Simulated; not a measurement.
# N8Zr6, r2SCAN: a self-consistent calculation at fixed positions

Program: an electronic-structure code (development build), plane waves with its own PAW datasets. The cell matches entry 1533301 of the Crystallography Open Database, at 0.979 times its volume per atom.

## Input

Lengths are in Å, energies in eV and positions fractional. Keys for the starting density, mixing and convergence are left out.

```yaml
crystal:
  lattice:
    - [-3.34568658, 3.34568658, 3.34568658]
    - [3.34568658, -3.34568658, 3.34568658]
    - [3.34568658, 3.34568658, -3.34568658]
  atoms:
    - { symbol: "N", position: [0.126, 0.126, 0.126] }
    - { symbol: "N", position: [0.874, 0.5, 0.0] }
    - { symbol: "N", position: [0.5, 0.0, 0.374] }
    - { symbol: "N", position: [0.0, 0.874, 0.5] }
    - { symbol: "N", position: [0.374, 0.5, 0.0] }
    - { symbol: "N", position: [0.626, 0.626, 0.626] }
    - { symbol: "N", position: [0.0, 0.374, 0.5] }
    - { symbol: "N", position: [0.5, 0.0, 0.874] }
    - { symbol: Zr, position: [0.25, 0.625, 0.375] }
    - { symbol: Zr, position: [0.375, 0.25, 0.625] }
    - { symbol: Zr, position: [0.75, 0.875, 0.125] }
    - { symbol: Zr, position: [0.125, 0.75, 0.875] }
    - { symbol: Zr, position: [0.625, 0.375, 0.25] }
    - { symbol: Zr, position: [0.875, 0.125, 0.75] }
kpoints:
  mp_grid: { grid: [4, 4, 4], shift: [0.0, 0.0, 0.0] }
magnetization:
  spin_polarized: false
scf:
  occupations: { method: gaussian, width: 0.0211 }
  lower_state_search: "off"
hamiltonian:
  pseudopotentials: { kind: paw }
  xc: r2scan
basis:
  ecutwfc: 500
```

## Result

- Free energy: -28272.9047 eV per cell, -2019.4932 eV per atom (its zero depends on the PAW datasets)
- Energy extrapolated to zero smearing: -28272.9047 eV per cell
- Valence electrons: 112
- k-points at the start of the run: 8
- Spin: not polarised

Electrons near each atom are the smooth valence density's integral over a sphere (radii in Å: N 1.02, Zr 1.40). The spheres may overlap, only waves up to 11 Å⁻¹ are summed, and the values aren't ionic charges.

| Atom | Electrons |
|---|---|
| N 1 | 5.06 |
| N 2 | 5.06 |
| N 3 | 5.06 |
| N 4 | 5.06 |
| N 5 | 5.06 |
| N 6 | 5.06 |
| N 7 | 5.06 |
| N 8 | 5.06 |
| Zr 9 | 10.38 |
| Zr 10 | 10.38 |
| Zr 11 | 10.38 |
| Zr 12 | 10.38 |
| Zr 13 | 10.38 |
| Zr 14 | 10.38 |

Long-wave Fourier components of the smooth valence density, as its integral over the cell times exp(-iG·r), in electrons:

| h k l | d, Å | Re | Im |
|---|---|---|---|
| 0 1 1 | 2.732 | 4.04 | 8.35 |
| 0 1 -2 | 2.732 | 4.04 | 8.35 |
| 0 2 -1 | 2.732 | -4.04 | 8.35 |
| 1 0 1 | 2.732 | 4.04 | 8.35 |
| 1 0 -2 | 2.732 | -4.04 | -8.35 |
| 1 1 0 | 2.732 | 4.04 | 8.35 |
| 1 1 -2 | 2.732 | -4.04 | -8.35 |
| 1 -2 0 | 2.732 | 4.04 | 8.35 |
| 1 -2 1 | 2.732 | -4.04 | -8.35 |
| 2 0 -1 | 2.732 | 4.04 | -8.35 |
| 2 -1 0 | 2.732 | -4.04 | 8.35 |
| 2 -1 -1 | 2.732 | -4.04 | 8.35 |
| 0 0 2 | 2.366 | 2.46 | 0.00 |
| 0 2 0 | 2.366 | 2.46 | 0.00 |

This state isn't known to be the ground state.
